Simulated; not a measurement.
# Zn3Ce3Ga3, PBE: a self-consistent calculation at fixed positions

Program: an electronic-structure code (development build), plane waves with its own PAW datasets. The cell is a known structure type with other elements put in, then strained and with its atoms displaced. It was generated, and needn't be a real material.

## Input

Lengths are in Å, energies in eV and positions fractional. Keys for the starting density, mixing and convergence are left out.

```yaml
crystal:
  lattice:
    - [3.887615, 6.412027, -0.009584]
    - [-3.826146, 6.376538, -0.055061]
    - [0.027717, -0.022747, 4.564957]
  atoms:
    - { symbol: Zn, position: [0.239882, 0.74735, 0.526537] }
    - { symbol: Zn, position: [0.751123, 0.003747, 0.500744] }
    - { symbol: Zn, position: [0.005453, 0.248832, 0.507639] }
    - { symbol: Ce, position: [0.559001, 0.424915, 0.009641] }
    - { symbol: Ce, position: [0.427085, 0.00848, 0.018198] }
    - { symbol: Ce, position: [0.002237, 0.566044, 0.001646] }
    - { symbol: Ga, position: [0.667215, 0.672427, 0.495272] }
    - { symbol: Ga, position: [0.341616, 0.324289, 0.482528] }
    - { symbol: Ga, position: [0.994505, 0.021034, 0.986883] }
kpoints:
  mp_grid: { grid: [3, 3, 4], shift: [0.0, 0.0, 0.0] }
magnetization:
  spin_polarized: false
scf:
  occupations: { method: fermi_dirac }
  lower_state_search: "off"
hamiltonian:
  pseudopotentials: { kind: paw }
  xc: pbe
basis:
  ecutwfc: 420
```

## Result

- Free energy: -41035.8927 eV per cell, -4559.5436 eV per atom (its zero depends on the PAW datasets)
- Energy extrapolated to zero smearing: -41035.5002 eV per cell
- Valence electrons: 111
- k-points at the start of the run: 19
- Spin: not polarised

Electrons near each atom are the smooth valence density's integral over a sphere (radii in Å: Zn 1.40, Ce 1.40, Ga 1.40). The spheres may overlap, only waves up to 11 Å⁻¹ are summed, and the values aren't ionic charges.

| Atom | Electrons |
|---|---|
| Zn 1 | 11.00 |
| Zn 2 | 11.03 |
| Zn 3 | 11.05 |
| Ce 4 | 9.29 |
| Ce 5 | 9.29 |
| Ce 6 | 9.25 |
| Ga 7 | 11.96 |
| Ga 8 | 12.05 |
| Ga 9 | 11.84 |

Long-wave Fourier components of the smooth valence density, as its integral over the cell times exp(-iG·r), in electrons:

| h k l | d, Å | Re | Im |
|---|---|---|---|
| 1 0 0 | 6.633 | 3.28 | -0.51 |
| 0 1 0 | 6.577 | 4.01 | -2.95 |
| 1 1 0 | 6.394 | 2.52 | 1.10 |
| 0 0 1 | 4.564 | -18.3 | 0.15 |
| 1 -1 0 | 3.857 | 14.2 | 9.03 |
| 0 1 -1 | 3.777 | 6.86 | -2.78 |
| 1 0 1 | 3.769 | 6.10 | 2.70 |
| 1 0 -1 | 3.751 | 4.81 | -3.50 |
| 2 1 0 | 3.746 | 14.3 | -10.9 |
| 1 1 -1 | 3.733 | 5.25 | -4.53 |
| 0 1 1 | 3.723 | 3.04 | -0.42 |
| 1 2 0 | 3.716 | 13.5 | 6.38 |
| 1 1 1 | 3.697 | 6.99 | 2.34 |
| 2 0 0 | 3.316 | 4.28 | 0.04 |

This state isn't known to be the ground state.
